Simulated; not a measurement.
# DyCoB2O6, PBE +U: a self-consistent calculation at fixed positions

Program: an electronic-structure code (development build), plane waves with its own PAW datasets. The cell is a known structure type with other elements put in, at an estimated volume. It was generated, and needn't be a real material.

## Input

Lengths are in Å, energies in eV and positions fractional. Keys for the starting density, mixing and convergence are left out.

```yaml
crystal:
  lattice:
    - [2.307105, 3.996022, 0.0]
    - [-2.307105, 3.996022, 0.0]
    - [-2.307105, 1.332004, 5.091018]
  atoms:
    - { symbol: Dy, position: [0.0, 0.0, 0.0] }
    - { symbol: Co, position: [0.5, 0.0, 0.5] }
    - { symbol: B, position: [0.2395, 0.521, 0.7185] }
    - { symbol: B, position: [0.7605, 0.479, 0.2815] }
    - { symbol: O, position: [0.508, 0.219, 0.7251] }
    - { symbol: O, position: [0.273, 0.7829, 0.7251] }
    - { symbol: O, position: [0.9441, 0.5479, 0.7251] }
    - { symbol: O, position: [0.492, 0.781, 0.2749] }
    - { symbol: O, position: [0.727, 0.2171, 0.2749] }
    - { symbol: O, position: [0.0559, 0.4521, 0.2749] }
kpoints:
  mp_grid: { grid: [5, 5, 4], shift: [0.0, 0.5, 0.0] }
magnetization:
  spin_polarized: true
scf:
  occupations: { method: fermi_dirac }
hamiltonian:
  pseudopotentials: { kind: paw }
  xc: pbe
  hubbard:
    projectors: all-electron-ortho-atomic
    sites:
      - { species: Co, l: d, u_eff: 2.87 }
      - { species: Dy, l: f, u_eff: 5.9 }
    double_counting: amf
basis:
  ecutwfc: 420
```

## Result

- Free energy: -19462.5650 eV per cell, -1946.2565 eV per atom (its zero depends on the PAW datasets)
- Energy extrapolated to zero smearing: -19462.5650 eV per cell
- Valence electrons: 79
- k-points at the start of the run: 51
- Spin: collinear
- Total spin moment of the cell: about 1.0 μB

Electrons near each atom are the smooth valence density's integral over a sphere (radii in Å: Dy 1.40, Co 1.39, B 1.15, O 0.95). The spheres may overlap, only waves up to 11 Å⁻¹ are summed, and the values aren't ionic charges. The spin moments are the program's own, from other spheres that don't overlap.

| Atom | Electrons | Spin moment, μB |
|---|---|---|
| Dy 1 | 17.90 | 0.98 |
| Co 2 | 17.38 | 0.00 |
| B 3 | 6.32 | 0.00 |
| B 4 | 6.32 | 0.00 |
| O 5 | 5.99 | 0.00 |
| O 6 | 5.99 | 0.00 |
| O 7 | 5.99 | 0.00 |
| O 8 | 5.99 | 0.00 |
| O 9 | 5.99 | 0.00 |
| O 10 | 5.99 | 0.00 |

Long-wave Fourier components of the smooth valence density, as its integral over the cell times exp(-iG·r), in electrons:

| h k l | d, Å | Re | Im |
|---|---|---|---|
| 0 0 1 | 5.091 | -4.54 | 0.00 |
| 0 1 1 | 3.866 | -1.04 | 0.00 |
| 1 0 0 | 3.866 | -1.04 | 0.00 |
| 1 1 0 | 3.866 | -1.04 | 0.00 |
| 0 1 0 | 3.541 | 18.8 | 0.00 |
| 1 0 -1 | 3.541 | 18.8 | 0.00 |
| 1 1 1 | 3.541 | 18.8 | 0.00 |
| 0 1 2 | 2.761 | 30.9 | 0.00 |
| 1 0 1 | 2.761 | 30.9 | 0.00 |
| 1 1 -1 | 2.761 | 30.9 | 0.00 |
| 0 0 2 | 2.546 | -2.41 | 0.00 |
| 0 1 -1 | 2.427 | 2.96 | 0.00 |
| 1 0 -2 | 2.427 | 2.97 | 0.00 |
| 1 1 2 | 2.427 | 2.98 | 0.00 |

This state isn't known to be the ground state. An open f shell has many self-consistent states, and a run often ends in a higher one.
